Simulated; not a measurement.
# Li5SFeO2, PBE: a self-consistent calculation at fixed positions

Program: an electronic-structure code (development build), plane waves with its own PAW datasets. The cell is a known structure type with other elements put in, at an estimated volume. It was generated, and needn't be a real material.

## Input

Lengths are in Å, energies in eV and positions fractional. Keys for the starting density, mixing and convergence are left out.

```yaml
crystal:
  lattice:
    - [4.0898288, 0.0, 0.0]
    - [0.0, 4.0898288, 0.0]
    - [0.0, 0.0, 7.16567341]
  atoms:
    - { symbol: Li, position: [0.0, 0.0, 0.5] }
    - { symbol: S, position: [0.5, 0.5, 0.5] }
    - { symbol: Li, position: [0.0, 0.5, 0.2558] }
    - { symbol: Li, position: [0.5, 0.0, 0.2558] }
    - { symbol: Li, position: [0.0, 0.5, 0.7442] }
    - { symbol: Li, position: [0.5, 0.0, 0.7442] }
    - { symbol: Fe, position: [0.0, 0.0, 0.0], spin: 4.0 }
    - { symbol: O, position: [0.0, 0.0, 0.2187] }
    - { symbol: O, position: [0.0, 0.0, 0.7813] }
kpoints:
  mp_grid: { grid: [5, 5, 3], shift: [0.0, 0.0, 0.0] }
magnetization:
  spin_polarized: true
scf:
  occupations: { method: gaussian, width: 0.0528 }
hamiltonian:
  pseudopotentials: { kind: paw }
  xc: pbe
basis:
  ecutwfc: 420
```

## Result

- Free energy: -7546.5843 eV per cell, -838.5094 eV per atom (its zero depends on the PAW datasets)
- Energy extrapolated to zero smearing: -7546.5843 eV per cell
- Valence electrons: 49
- k-points at the start of the run: 38 (the crystal's symmetry wasn't imposed)
- Spin: collinear
- Total spin moment of the cell: about 3.0 μB

Electrons near each atom are the smooth valence density's integral over a sphere (radii in Å: Li 1.40, S 1.32, Fe 1.40, O 0.95). The spheres may overlap, only waves up to 11 Å⁻¹ are summed, and the values aren't ionic charges. The spin moments are the program's own, from other spheres that don't overlap.

| Atom | Electrons | Spin moment, μB |
|---|---|---|
| Li 1 | 3.02 | 0.00 |
| S 2 | 5.32 | 0.01 |
| Li 3 | 2.95 | 0.00 |
| Li 4 | 2.95 | 0.00 |
| Li 5 | 2.95 | 0.00 |
| Li 6 | 2.95 | 0.00 |
| Fe 7 | 17.97 | 2.12 |
| O 8 | 5.93 | 0.12 |
| O 9 | 5.93 | 0.12 |

Long-wave Fourier components of the smooth valence density, as its integral over the cell times exp(-iG·r), in electrons:

| h k l | d, Å | Re | Im |
|---|---|---|---|
| 0 0 1 | 7.166 | 8.86 | 0.00 |
| 0 1 0 | 4.090 | 21.7 | 0.00 |
| 1 0 0 | 4.090 | 21.7 | 0.00 |
| 0 0 2 | 3.583 | 0.75 | 0.00 |
| 0 1 1 | 3.552 | 15.7 | 0.00 |
| 0 1 -1 | 3.552 | 15.7 | 0.00 |
| 1 0 1 | 3.552 | 15.7 | 0.00 |
| 1 0 -1 | 3.552 | 15.7 | 0.00 |
| 1 1 0 | 2.892 | 17.0 | 0.00 |
| 1 -1 0 | 2.892 | 17.0 | 0.00 |
| 0 1 2 | 2.695 | 2.45 | 0.00 |
| 0 1 -2 | 2.695 | 2.45 | 0.00 |
| 1 0 2 | 2.695 | 2.45 | 0.00 |
| 1 0 -2 | 2.695 | 2.45 | 0.00 |

This state isn't known to be the ground state.
